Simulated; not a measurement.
# F6KRb2Bi, a composed functional: a self-consistent calculation at fixed positions

Program: an electronic-structure code (development build), plane waves with its own PAW datasets. The cell is strained, with displaced atoms. It was generated, and needn't be a real material.

## Input

Lengths are in Å, energies in eV and positions fractional. Keys for the starting density, mixing and convergence are left out.

```yaml
crystal:
  lattice:
    - [0.010486, 4.714754, 4.605912]
    - [4.553846, -0.04626, 4.662659]
    - [4.612245, 4.8299, -0.10466]
  atoms:
    - { symbol: F, position: [0.761476, 0.261226, 0.24306] }
    - { symbol: F, position: [0.243388, 0.75931, 0.22838] }
    - { symbol: F, position: [0.210651, 0.798818, 0.758019] }
    - { symbol: F, position: [0.761281, 0.256618, 0.746769] }
    - { symbol: F, position: [0.249058, 0.246139, 0.750638] }
    - { symbol: F, position: [0.781913, 0.761063, 0.183423] }
    - { symbol: K, position: [0.481212, 0.505267, 0.512479] }
    - { symbol: Rb, position: [0.254805, 0.252894, 0.252051] }
    - { symbol: Rb, position: [0.718335, 0.755796, 0.747502] }
    - { symbol: Bi, position: [0.010776, 0.993087, 0.008015] }
kpoints:
  mp_grid: { grid: [2, 2, 2], shift: [0, 0, 0] }
magnetization:
  spin_polarized: false
scf:
  occupations: { method: fermi_dirac }
hamiltonian:
  pseudopotentials: { kind: paw }
  xc: { exchange: pbe, correlation: pbe, exx: { coeff: 0.092 } }
basis:
  ecutwfc: 420
```

## Result

The hybrid ran on the mesh above. Its free energy and density were then corrected to a 4×4×3 mesh, by adding the change that a PBE run showed between the two meshes.

- Free energy: -25330.1538 eV per cell, -2533.0154 eV per atom (its zero depends on the PAW datasets)
- Valence electrons: 84
- k-points at the start of the run: 8
- Spin: not polarised

Electrons near each atom are the smooth valence density's integral over a sphere (radii in Å: F 0.96, K 1.40, Rb 1.40, Bi 1.40). The spheres may overlap, only waves up to 11 Å⁻¹ are summed, and the values aren't ionic charges.

| Atom | Electrons |
|---|---|
| F 1 | 6.70 |
| F 2 | 6.71 |
| F 3 | 6.75 |
| F 4 | 6.68 |
| F 5 | 6.71 |
| F 6 | 6.71 |
| K 7 | 7.99 |
| Rb 8 | 7.43 |
| Rb 9 | 7.43 |
| Bi 10 | 12.75 |

Long-wave Fourier components of the smooth valence density, as its integral over the cell times exp(-iG·r), in electrons:

| h k l | d, Å | Re | Im |
|---|---|---|---|
| 0 0 1 | 5.514 | 8.39 | 0.63 |
| 0 1 0 | 5.422 | 6.76 | 0.24 |
| 1 1 1 | 5.355 | 6.55 | -0.91 |
| 1 0 0 | 5.341 | 7.08 | -1.58 |
| 1 0 1 | 4.793 | 18.3 | -0.38 |
| 1 1 0 | 4.684 | 18.5 | -1.04 |
| 0 1 1 | 4.577 | 18.2 | 4.62 |
| 0 1 -1 | 3.408 | 12.8 | 2.73 |
| 1 1 2 | 3.334 | 11.1 | 2.52 |
| 2 1 1 | 3.295 | 11.3 | 0.69 |
| 1 0 -1 | 3.290 | 12.9 | 2.95 |
| 1 -1 0 | 3.287 | 12.3 | -3.36 |
| 1 2 1 | 3.258 | 12.0 | 1.95 |
| 1 0 2 | 2.914 | 4.42 | -0.28 |

This state isn't known to be the ground state.
